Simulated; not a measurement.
# Pd2Th4, a composed functional: a self-consistent calculation at fixed positions

Program: an electronic-structure code (development build), plane waves with its own PAW datasets. The cell matches entry 2310191 of the Crystallography Open Database, at 0.965 times its volume per atom.

## Input

Lengths are in Å, energies in eV and positions fractional. Keys for the starting density, mixing and convergence are left out.

```yaml
crystal:
  lattice:
    - [-3.62194319, 3.62194319, 2.93016686]
    - [3.62194319, -3.62194319, 2.93016686]
    - [3.62194319, 3.62194319, -2.93016686]
  atoms:
    - { symbol: Pd, position: [0.25, 0.25, 0.0] }
    - { symbol: Pd, position: [0.75, 0.75, 0.0] }
    - { symbol: Th, position: [0.66, 0.16, 0.82] }
    - { symbol: Th, position: [0.16, 0.34, 0.5] }
    - { symbol: Th, position: [0.34, 0.84, 0.18] }
    - { symbol: Th, position: [0.84, 0.66, 0.5] }
kpoints:
  mp_grid: { grid: [4, 4, 4], shift: [0.5, 0.5, 0.5] }
magnetization:
  spin_polarized: false
scf:
  occupations: { method: fermi_dirac }
  lower_state_search: "off"
hamiltonian:
  pseudopotentials: { kind: paw }
  xc: { exchange: { slater: 0.41, rpbe: 0.59 }, correlation: lyp }
basis:
  ecutwfc: 420
```

## Result

- Free energy: -65938.8488 eV per cell, -10989.8081 eV per atom (its zero depends on the PAW datasets)
- Energy extrapolated to zero smearing: -65938.7314 eV per cell
- Valence electrons: 84
- k-points at the start of the run: 11
- Spin: not polarised

Electrons near each atom are the smooth valence density's integral over a sphere (radii in Å: Pd 1.40, Th 1.40). The spheres may overlap, only waves up to 11 Å⁻¹ are summed, and the values aren't ionic charges.

| Atom | Electrons |
|---|---|
| Pd 1 | 17.45 |
| Pd 2 | 17.45 |
| Th 3 | 8.64 |
| Th 4 | 8.64 |
| Th 5 | 8.64 |
| Th 6 | 8.64 |

Long-wave Fourier components of the smooth valence density, as its integral over the cell times exp(-iG·r), in electrons:

| h k l | d, Å | Re | Im |
|---|---|---|---|
| 0 0 1 | 5.122 | 21.6 | 0.00 |
| 1 -1 0 | 5.122 | 21.6 | 0.00 |
| 1 -1 1 | 3.622 | 17.5 | 0.00 |
| 1 -1 -1 | 3.622 | 17.5 | 0.00 |
| 1 1 -1 | 2.930 | -8.56 | 0.00 |
| 0 1 1 | 2.835 | 10.2 | 0.00 |
| 0 1 -2 | 2.835 | -10.2 | 0.00 |
| 1 0 1 | 2.835 | -10.2 | 0.00 |
| 1 0 -2 | 2.835 | 10.2 | 0.00 |
| 1 -2 0 | 2.835 | -10.2 | 0.00 |
| 1 -2 1 | 2.835 | 10.2 | 0.00 |
| 2 -1 0 | 2.835 | 10.2 | 0.00 |
| 2 -1 -1 | 2.835 | -10.2 | 0.00 |
| 0 0 2 | 2.561 | 22.1 | 0.00 |

This state isn't known to be the ground state.
